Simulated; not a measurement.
# YRh2Ga2, a composed functional: a self-consistent calculation at fixed positions

Program: an electronic-structure code (development build), plane waves with its own PAW datasets. The cell is a known structure type with other elements put in, then strained and with its atoms displaced. It was generated, and needn't be a real material.

## Input

Lengths are in Å, energies in eV and positions fractional. Keys for the starting density, mixing and convergence are left out.

```yaml
crystal:
  lattice:
    - [-5.4e-05, 4.115417, 0.000229]
    - [4.114843, -5.4e-05, 0.000345]
    - [2.056969, 2.057399, -5.081599]
  atoms:
    - { symbol: "Y", position: [0.986525, 0.006011, 0.006868] }
    - { symbol: Rh, position: [0.755032, 0.25614, 0.49298] }
    - { symbol: Rh, position: [0.261639, 0.753037, 0.501375] }
    - { symbol: Ga, position: [0.411016, 0.39739, 0.224885] }
    - { symbol: Ga, position: [0.617699, 0.602616, 0.75423] }
kpoints:
  mp_grid: { grid: [5, 5, 4], shift: [0.0, 0.0, 0.0] }
magnetization:
  spin_polarized: false
scf:
  occupations: { method: cold, width: 0.0204 }
  lower_state_search: "off"
hamiltonian:
  pseudopotentials: { kind: paw }
  xc: { exchange: { pbe: 0.58, b88: 0.42 }, correlation: pbesol }
basis:
  ecutwfc: 420
```

## Result

- Free energy: -24288.1499 eV per cell, -4857.6300 eV per atom (its zero depends on the PAW datasets)
- Energy extrapolated to zero smearing: -24288.1499 eV per cell
- Valence electrons: 71
- k-points at the start of the run: 51
- Spin: not polarised

Electrons near each atom are the smooth valence density's integral over a sphere (radii in Å: Y 1.40, Rh 1.40, Ga 1.40). The spheres may overlap, only waves up to 11 Å⁻¹ are summed, and the values aren't ionic charges.

| Atom | Electrons |
|---|---|
| Y 1 | 8.84 |
| Rh 2 | 16.45 |
| Rh 3 | 16.44 |
| Ga 4 | 12.53 |
| Ga 5 | 12.61 |

Long-wave Fourier components of the smooth valence density, as its integral over the cell times exp(-iG·r), in electrons:

| h k l | d, Å | Re | Im |
|---|---|---|---|
| 0 0 1 | 5.082 | -18.6 | -0.73 |
| 1 0 0 | 3.815 | -10.1 | 2.07 |
| 1 0 1 | 3.814 | -5.96 | 0.59 |
| 0 1 0 | 3.814 | -9.98 | -0.25 |
| 0 1 1 | 3.814 | -7.52 | -1.44 |
| 1 -1 0 | 2.910 | 1.93 | -0.51 |
| 1 1 1 | 2.910 | 1.76 | 0.92 |
| 1 0 -1 | 2.616 | 13.0 | -0.80 |
| 0 1 -1 | 2.616 | 13.8 | -0.59 |
| 1 0 2 | 2.615 | 14.2 | 0.48 |
| 0 1 2 | 2.615 | 16.4 | 0.94 |
| 0 0 2 | 2.541 | 6.26 | -1.85 |
| 1 1 0 | 2.525 | 26.7 | -1.69 |
| 1 -1 1 | 2.525 | 23.8 | 0.19 |

This state isn't known to be the ground state.
